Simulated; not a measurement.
# Li2Be2B2O6, a composed functional: a self-consistent calculation at fixed positions

Program: an electronic-structure code (development build), plane waves with its own PAW datasets. The cell is strained, with displaced atoms. It was generated, and needn't be a real material.

## Input

Lengths are in Å, energies in eV and positions fractional. Keys for the starting density, mixing and convergence are left out.

```yaml
crystal:
  lattice:
    - [4.65586, 0.015185, -0.035347]
    - [2.298501, 4.117721, -0.020089]
    - [1.795728, 1.498108, 5.326991]
  atoms:
    - { symbol: Li, position: [0.738495, 0.137038, 0.142524] }
    - { symbol: Li, position: [0.255868, 0.866054, 0.834322] }
    - { symbol: Be, position: [0.333129, 0.734287, 0.351696] }
    - { symbol: Be, position: [0.634716, 0.284708, 0.639441] }
    - { symbol: B, position: [0.079809, 0.379298, 0.263602] }
    - { symbol: B, position: [0.939349, 0.600374, 0.733328] }
    - { symbol: O, position: [0.109191, 0.680696, 0.22199] }
    - { symbol: O, position: [0.862665, 0.317581, 0.788944] }
    - { symbol: O, position: [0.337394, 0.067267, 0.260042] }
    - { symbol: O, position: [0.675846, 0.911472, 0.736617] }
    - { symbol: O, position: [0.255633, 0.582299, 0.674704] }
    - { symbol: O, position: [0.731155, 0.443533, 0.32443] }
kpoints:
  mp_grid: { grid: [5, 5, 4], shift: [0.5, 0.0, 0.0] }
magnetization:
  spin_polarized: false
scf:
  occupations: { method: fermi_dirac }
  lower_state_search: "off"
hamiltonian:
  pseudopotentials: { kind: paw }
  xc: { exchange: rpw86, correlation: lyp }
basis:
  ecutwfc: 420
```

## Result

- Free energy: -4378.6725 eV per cell, -364.8894 eV per atom (its zero depends on the PAW datasets)
- Energy extrapolated to zero smearing: -4378.6725 eV per cell
- Valence electrons: 52
- k-points at the start of the run: 51
- Spin: not polarised

Electrons near each atom are the smooth valence density's integral over a sphere (radii in Å: Li 1.40, Be 1.31, B 1.15, O 0.95). The spheres may overlap, only waves up to 11 Å⁻¹ are summed, and the values aren't ionic charges.

| Atom | Electrons |
|---|---|
| Li 1 | 3.61 |
| Li 2 | 3.58 |
| Be 3 | 4.84 |
| Be 4 | 4.45 |
| B 5 | 4.88 |
| B 6 | 5.06 |
| O 7 | 5.93 |
| O 8 | 5.91 |
| O 9 | 6.00 |
| O 10 | 5.96 |
| O 11 | 6.02 |
| O 12 | 5.94 |

Long-wave Fourier components of the smooth valence density, as its integral over the cell times exp(-iG·r), in electrons:

| h k l | d, Å | Re | Im |
|---|---|---|---|
| 0 0 1 | 5.341 | -2.71 | 0.06 |
| 1 0 0 | 4.013 | 3.20 | 0.63 |
| 0 1 0 | 3.959 | -4.35 | 1.21 |
| 1 1 1 | 3.837 | -2.74 | 1.02 |
| 1 1 0 | 3.723 | 1.31 | -0.04 |
| 0 1 1 | 3.690 | 1.72 | -0.89 |
| 1 0 1 | 3.466 | -3.06 | 0.69 |
| 1 0 -1 | 3.001 | 6.58 | 0.37 |
| 0 1 -1 | 2.837 | 6.40 | -0.89 |
| 1 1 2 | 2.734 | 15.6 | 0.53 |
| 0 0 2 | 2.671 | -24.4 | 0.11 |
| 1 1 -1 | 2.613 | 2.50 | -0.99 |
| 0 1 2 | 2.555 | 4.42 | -1.81 |
| 1 0 2 | 2.394 | -5.99 | 0.18 |

This state isn't known to be the ground state.
